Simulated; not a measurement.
# Ce6Si2O2, r2SCAN: a self-consistent calculation at fixed positions

Program: an electronic-structure code (development build), plane waves with its own PAW datasets. The cell is a known structure type with other elements put in, at an estimated volume. It was generated, and needn't be a real material.

## Input

Lengths are in Å, energies in eV and positions fractional. Keys for the starting density, mixing and convergence are left out.

```yaml
crystal:
  lattice:
    - [0.0, 6.93085839, 0.0]
    - [6.93085839, 0.0, 0.0]
    - [3.4654292, 3.4654292, -4.90094287]
  atoms:
    - { symbol: Ce, position: [0.25, 0.2318, 0.5] }
    - { symbol: Ce, position: [0.75, 0.7682, 0.5] }
    - { symbol: Ce, position: [0.26433, 0.26433, 0.97134] }
    - { symbol: Ce, position: [0.23567, 0.73567, 0.02866] }
    - { symbol: Ce, position: [0.73567, 0.73567, 0.02866] }
    - { symbol: Ce, position: [0.76433, 0.26433, 0.97134] }
    - { symbol: Si, position: [0.25, 0.7613, 0.5] }
    - { symbol: Si, position: [0.75, 0.2387, 0.5] }
    - { symbol: O, position: [0.0, 0.0, 0.0] }
    - { symbol: O, position: [0.5, 0.5, 0.0] }
kpoints:
  mp_grid: { grid: [3, 3, 4], shift: [0.5, 0.5, 0.5] }
magnetization:
  spin_polarized: true
scf:
  occupations: { method: fermi_dirac }
hamiltonian:
  pseudopotentials: { kind: paw }
  xc: r2scan
basis:
  ecutwfc: 500
```

## Result

- Free energy: -41963.0838 eV per cell, -4196.3084 eV per atom (its zero depends on the PAW datasets)
- Energy extrapolated to zero smearing: -41962.8561 eV per cell
- Valence electrons: 92
- k-points at the start of the run: 18 (the crystal's symmetry wasn't imposed)
- Spin: collinear
- Total spin moment of the cell: about -8.0 μB

Electrons near each atom are the smooth valence density's integral over a sphere (radii in Å: Ce 1.40, Si 1.40, O 0.95). The spheres may overlap, only waves up to 11 Å⁻¹ are summed, and the values aren't ionic charges. The spin moments are the program's own, from other spheres that don't overlap.

| Atom | Electrons | Spin moment, μB |
|---|---|---|
| Ce 1 | 9.45 | -0.98 |
| Ce 2 | 9.45 | -0.98 |
| Ce 3 | 9.45 | -1.01 |
| Ce 4 | 9.45 | -1.01 |
| Ce 5 | 9.45 | -1.01 |
| Ce 6 | 9.45 | -1.01 |
| Si 7 | 3.04 | 0.07 |
| Si 8 | 3.04 | 0.07 |
| O 9 | 5.76 | 0.02 |
| O 10 | 5.76 | 0.02 |

Long-wave Fourier components of the smooth valence density, as its integral over the cell times exp(-iG·r), in electrons:

| h k l | d, Å | Re | Im |
|---|---|---|---|
| 0 1 1 | 5.659 | 0.76 | 0.00 |
| 0 1 0 | 5.659 | -0.76 | 0.00 |
| 0 0 1 | 4.901 | 21.1 | 0.00 |
| 1 1 1 | 4.901 | 21.6 | 0.00 |
| 1 -1 0 | 4.901 | 21.6 | 0.00 |
| 1 1 2 | 3.466 | 1.49 | 0.00 |
| 1 -1 1 | 3.466 | 1.49 | 0.00 |
| 1 -1 -1 | 3.466 | 1.49 | 0.00 |
| 1 1 0 | 3.466 | 1.50 | 0.00 |
| 0 2 1 | 3.465 | 1.07 | 0.00 |
| 2 0 1 | 3.465 | 1.41 | 0.00 |
| 0 1 2 | 2.955 | 5.92 | 0.00 |
| 0 1 -1 | 2.955 | -5.92 | 0.00 |
| 1 2 2 | 2.955 | -1.72 | 0.00 |

This state isn't known to be the ground state. An open f shell has many self-consistent states, and a run often ends in a higher one.
